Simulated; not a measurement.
# Ir3, r2SCAN: a self-consistent calculation at fixed positions

Program: an electronic-structure code (development build), plane waves with its own PAW datasets. The cell is a known structure type with other elements put in, at an estimated volume. It was generated, and needn't be a real material.

## Input

Lengths are in Å, energies in eV and positions fractional. Keys for the starting density, mixing and convergence are left out.

```yaml
crystal:
  lattice:
    - [0.573201, -2.789934, 0.0]
    - [0.0, 1.453848, -2.449206]
    - [6.503125, 2.789934, 0.0]
  atoms:
    - { symbol: Ir, position: [0.0, 0.0, 0.0] }
    - { symbol: Ir, position: [0.22222, 0.77778, 0.66666] }
    - { symbol: Ir, position: [0.77778, 0.22222, 0.33334] }
kpoints:
  mp_grid: { grid: [7, 7, 3], shift: [0.0, 0.0, 0.5] }
magnetization:
  spin_polarized: false
scf:
  occupations: { method: fermi_dirac }
  lower_state_search: "off"
hamiltonian:
  pseudopotentials: { kind: paw }
  xc: r2scan
basis:
  ecutwfc: 500
```

## Result

- Free energy: -35845.4243 eV per cell, -11948.4748 eV per atom (its zero depends on the PAW datasets)
- Energy extrapolated to zero smearing: -35845.3664 eV per cell
- Valence electrons: 51
- k-points at the start of the run: 44
- Spin: not polarised

Electrons near each atom are the smooth valence density's integral over a sphere (radii in Å: Ir 1.40). The spheres may overlap, only waves up to 11 Å⁻¹ are summed, and the values aren't ionic charges.

| Atom | Electrons |
|---|---|
| Ir 1 | 15.85 |
| Ir 2 | 15.86 |
| Ir 3 | 15.86 |

Long-wave Fourier components of the smooth valence density, as its integral over the cell times exp(-iG·r), in electrons:

| h k l | d, Å | Re | Im |
|---|---|---|---|
| 1 -1 -1 | 2.449 | 10.5 | 0.00 |
| 0 1 0 | 2.449 | 10.5 | 0.00 |
| 1 0 0 | 2.449 | 10.5 | 0.00 |
| 1 -1 0 | 2.399 | -6.67 | 0.00 |
| 0 1 1 | 2.399 | -6.67 | 0.00 |
| 1 0 -1 | 2.399 | -6.67 | 0.00 |
| 0 0 3 | 2.294 | 21.3 | 0.00 |
| 1 -1 -2 | 2.226 | 17.2 | 0.00 |
| 0 1 -1 | 2.226 | 17.2 | 0.00 |
| 1 0 1 | 2.226 | 17.2 | 0.00 |
| 1 0 -2 | 2.118 | 15.8 | 0.00 |
| 1 -1 1 | 2.118 | 15.9 | 0.00 |
| 0 1 2 | 2.118 | 15.8 | 0.00 |
| 1 -1 -3 | 1.892 | -4.49 | 0.00 |

This state isn't known to be the ground state.
